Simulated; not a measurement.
# RbAg2Sn2, r2SCAN: a self-consistent calculation at fixed positions

Program: an electronic-structure code (development build), plane waves with its own PAW datasets. The cell is a known structure type with other elements put in, at an estimated volume, with no exact symmetry. It was generated, and needn't be a real material.

## Input

Lengths are in Å, energies in eV and positions fractional. Keys for the starting density, mixing and convergence are left out.

```yaml
crystal:
  lattice:
    - [0.01686626, 4.97653551, -0.01859306]
    - [5.04123969, 0.01686626, -0.0008196]
    - [2.53002009, 2.5186383, -5.92573732]
  atoms:
    - { symbol: Rb, position: [0.002755, 0.992638, 0.014687] }
    - { symbol: Ag, position: [0.75223, 0.233465, 0.515195] }
    - { symbol: Ag, position: [0.260673, 0.738508, 0.509951] }
    - { symbol: Sn, position: [0.374191, 0.381783, 0.249771] }
    - { symbol: Sn, position: [0.632343, 0.627199, 0.746835] }
kpoints:
  mp_grid: { grid: [4, 4, 3], shift: [0.0, 0.0, 0.5] }
magnetization:
  spin_polarized: false
scf:
  occupations: { method: fermi_dirac, width: 0.0827 }
  lower_state_search: "off"
hamiltonian:
  pseudopotentials: { kind: paw }
  xc: r2scan
basis:
  ecutwfc: 500
```

## Result

- Free energy: -30563.3098 eV per cell, -6112.6620 eV per atom (its zero depends on the PAW datasets)
- Energy extrapolated to zero smearing: -30563.2667 eV per cell
- Valence electrons: 75
- k-points at the start of the run: 26
- Spin: not polarised

Electrons near each atom are the smooth valence density's integral over a sphere (radii in Å: Rb 1.40, Ag 1.40, Sn 1.40). The spheres may overlap, only waves up to 11 Å⁻¹ are summed, and the values aren't ionic charges.

| Atom | Electrons |
|---|---|
| Rb 1 | 7.47 |
| Ag 2 | 18.00 |
| Ag 3 | 18.00 |
| Sn 4 | 12.17 |
| Sn 5 | 12.21 |

Long-wave Fourier components of the smooth valence density, as its integral over the cell times exp(-iG·r), in electrons:

| h k l | d, Å | Re | Im |
|---|---|---|---|
| 0 0 1 | 5.916 | -27.0 | 2.02 |
| 0 1 1 | 4.638 | -8.74 | -0.03 |
| 0 1 0 | 4.637 | -8.85 | 0.77 |
| 1 0 1 | 4.599 | -9.06 | -0.56 |
| 1 0 0 | 4.575 | -9.52 | 0.24 |
| 1 1 1 | 3.554 | -4.58 | -0.14 |
| 1 -1 0 | 3.530 | -4.40 | 3.44 |
| 0 1 2 | 3.107 | 16.1 | -0.66 |
| 0 1 -1 | 3.106 | 15.2 | 0.00 |
| 1 0 2 | 3.102 | 16.1 | -0.89 |
| 1 0 -1 | 3.080 | 17.5 | -0.01 |
| 1 1 2 | 3.054 | 29.5 | -3.48 |
| 1 1 0 | 3.039 | 29.5 | 1.34 |
| 1 -1 1 | 3.038 | 29.6 | -5.91 |

This state isn't known to be the ground state.
